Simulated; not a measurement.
# Si12Y2, PBE: a self-consistent calculation at fixed positions

Program: an electronic-structure code (development build), plane waves with its own PAW datasets. The cell is a known structure type with other elements put in, at an estimated volume. It was generated, and needn't be a real material.

## Input

Lengths are in Å, energies in eV and positions fractional. Keys for the starting density, mixing and convergence are left out.

```yaml
crystal:
  lattice:
    - [5.754061, 0.0, 0.0]
    - [0.0, 5.754061, 0.0]
    - [0.0, 0.0, 7.304088]
  atoms:
    - { symbol: Si, position: [0.0, 0.0, 0.161] }
    - { symbol: Si, position: [0.0, 0.0, 0.839] }
    - { symbol: Si, position: [0.5, 0.5, 0.839] }
    - { symbol: Si, position: [0.5, 0.5, 0.161] }
    - { symbol: Si, position: [0.6859, 0.1859, 0.348] }
    - { symbol: Si, position: [0.8141, 0.6859, 0.348] }
    - { symbol: Si, position: [0.3141, 0.8141, 0.348] }
    - { symbol: Si, position: [0.1859, 0.3141, 0.348] }
    - { symbol: Si, position: [0.6859, 0.8141, 0.652] }
    - { symbol: Si, position: [0.8141, 0.3141, 0.652] }
    - { symbol: Si, position: [0.3141, 0.1859, 0.652] }
    - { symbol: Si, position: [0.1859, 0.6859, 0.652] }
    - { symbol: "Y", position: [0.0, 0.5, 0.0] }
    - { symbol: "Y", position: [0.5, 0.0, 0.0] }
kpoints:
  mp_grid: { grid: [3, 3, 3], shift: [0.5, 0.5, 0.0] }
magnetization:
  spin_polarized: false
scf:
  occupations: { method: fermi_dirac }
  lower_state_search: "off"
hamiltonian:
  pseudopotentials: { kind: paw }
  xc: pbe
basis:
  ecutwfc: 420
```

## Result

- Free energy: -15324.5852 eV per cell, -1094.6132 eV per atom (its zero depends on the PAW datasets)
- Energy extrapolated to zero smearing: -15324.4266 eV per cell
- Valence electrons: 70
- k-points at the start of the run: 6
- Spin: not polarised

Electrons near each atom are the smooth valence density's integral over a sphere (radii in Å: Si 1.40, Y 1.40). The spheres may overlap, only waves up to 11 Å⁻¹ are summed, and the values aren't ionic charges.

| Atom | Electrons |
|---|---|
| Si 1 | 3.61 |
| Si 2 | 3.61 |
| Si 3 | 3.61 |
| Si 4 | 3.61 |
| Si 5 | 3.30 |
| Si 6 | 3.30 |
| Si 7 | 3.30 |
| Si 8 | 3.30 |
| Si 9 | 3.30 |
| Si 10 | 3.30 |
| Si 11 | 3.30 |
| Si 12 | 3.30 |
| Y 13 | 8.96 |
| Y 14 | 8.96 |

Long-wave Fourier components of the smooth valence density, as its integral over the cell times exp(-iG·r), in electrons:

| h k l | d, Å | Re | Im |
|---|---|---|---|
| 0 0 1 | 7.304 | 10.8 | 0.00 |
| 1 1 0 | 4.069 | -8.41 | 0.00 |
| 1 -1 0 | 4.069 | -8.41 | 0.00 |
| 0 0 2 | 3.652 | 5.42 | 0.00 |
| 1 1 1 | 3.554 | -7.96 | 0.00 |
| 1 1 -1 | 3.554 | -7.96 | 0.00 |
| 1 -1 1 | 3.554 | -7.96 | 0.00 |
| 1 -1 -1 | 3.554 | -7.96 | 0.00 |
| 0 2 0 | 2.877 | 8.68 | 0.00 |
| 2 0 0 | 2.877 | 8.68 | 0.00 |
| 1 1 2 | 2.718 | -10.1 | 0.00 |
| 1 1 -2 | 2.718 | -10.1 | 0.00 |
| 1 -1 2 | 2.718 | -10.1 | 0.00 |
| 1 -1 -2 | 2.718 | -10.1 | 0.00 |

This state isn't known to be the ground state.
